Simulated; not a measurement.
# GeSn4O8, r2SCAN: a self-consistent calculation at fixed positions

Program: an electronic-structure code (development build), plane waves with its own PAW datasets. The cell is a known structure type with other elements put in, at an estimated volume. It was generated, and needn't be a real material.

## Input

Lengths are in Å, energies in eV and positions fractional. Keys for the starting density, mixing and convergence are left out.

```yaml
crystal:
  lattice:
    - [0.0, 3.251849, 0.0]
    - [6.584319, -1.625925, 0.0]
    - [-0.732375, 1.625925, -8.338846]
  atoms:
    - { symbol: Ge, position: [0.0, 0.0, 0.0] }
    - { symbol: Sn, position: [0.7576, 0.1556, 0.6404] }
    - { symbol: Sn, position: [0.2424, 0.8444, 0.3596] }
    - { symbol: Sn, position: [0.4621, 0.6433, 0.7191] }
    - { symbol: Sn, position: [0.5379, 0.3567, 0.2809] }
    - { symbol: O, position: [0.1627, 0.1071, 0.7817] }
    - { symbol: O, position: [0.8373, 0.8929, 0.2183] }
    - { symbol: O, position: [0.6446, 0.8274, 0.5382] }
    - { symbol: O, position: [0.3554, 0.1726, 0.4618] }
    - { symbol: O, position: [0.4403, 0.8068, 0.9262] }
    - { symbol: O, position: [0.5597, 0.1932, 0.0738] }
    - { symbol: O, position: [0.8912, 0.476, 0.6936] }
    - { symbol: O, position: [0.1088, 0.524, 0.3064] }
kpoints:
  mp_grid: { grid: [6, 3, 2], shift: [0.0, 0.0, 0.0] }
magnetization:
  spin_polarized: false
scf:
  occupations: { method: fermi_dirac }
  lower_state_search: "off"
hamiltonian:
  pseudopotentials: { kind: paw }
  xc: r2scan
basis:
  ecutwfc: 500
```

## Result

- Free energy: -33000.2793 eV per cell, -2538.4830 eV per atom (its zero depends on the PAW datasets)
- Energy extrapolated to zero smearing: -33000.2133 eV per cell
- Valence electrons: 118
- k-points at the start of the run: 20
- Spin: not polarised

Electrons near each atom are the smooth valence density's integral over a sphere (radii in Å: Ge 1.40, Sn 1.40, O 0.95). The spheres may overlap, only waves up to 11 Å⁻¹ are summed, and the values aren't ionic charges.

| Atom | Electrons |
|---|---|
| Ge 1 | 13.11 |
| Sn 2 | 12.49 |
| Sn 3 | 12.49 |
| Sn 4 | 12.86 |
| Sn 5 | 12.86 |
| O 6 | 5.77 |
| O 7 | 5.77 |
| O 8 | 5.78 |
| O 9 | 5.78 |
| O 10 | 5.72 |
| O 11 | 5.72 |
| O 12 | 5.83 |
| O 13 | 5.83 |

Long-wave Fourier components of the smooth valence density, as its integral over the cell times exp(-iG·r), in electrons:

| h k l | d, Å | Re | Im |
|---|---|---|---|
| 0 0 1 | 8.339 | -10.5 | 0.00 |
| 0 1 0 | 6.559 | 18.0 | 0.00 |
| 0 1 -1 | 5.390 | 12.2 | 0.00 |
| 0 1 1 | 4.949 | 8.97 | 0.00 |
| 0 0 2 | 4.169 | -13.4 | 0.00 |
| 0 1 -2 | 3.667 | 37.3 | 0.00 |
| 0 1 2 | 3.387 | 13.6 | 0.00 |
| 0 2 0 | 3.280 | -1.90 | 0.00 |
| 0 2 -1 | 3.147 | -19.2 | 0.00 |
| 1 0 0 | 3.113 | -7.86 | 0.00 |
| 1 -1 1 | 3.113 | -7.86 | 0.00 |
| 1 -1 0 | 3.089 | 1.67 | 0.00 |
| 1 0 1 | 3.089 | 1.68 | 0.00 |
| 0 2 1 | 2.965 | 38.5 | 0.00 |

This state isn't known to be the ground state.
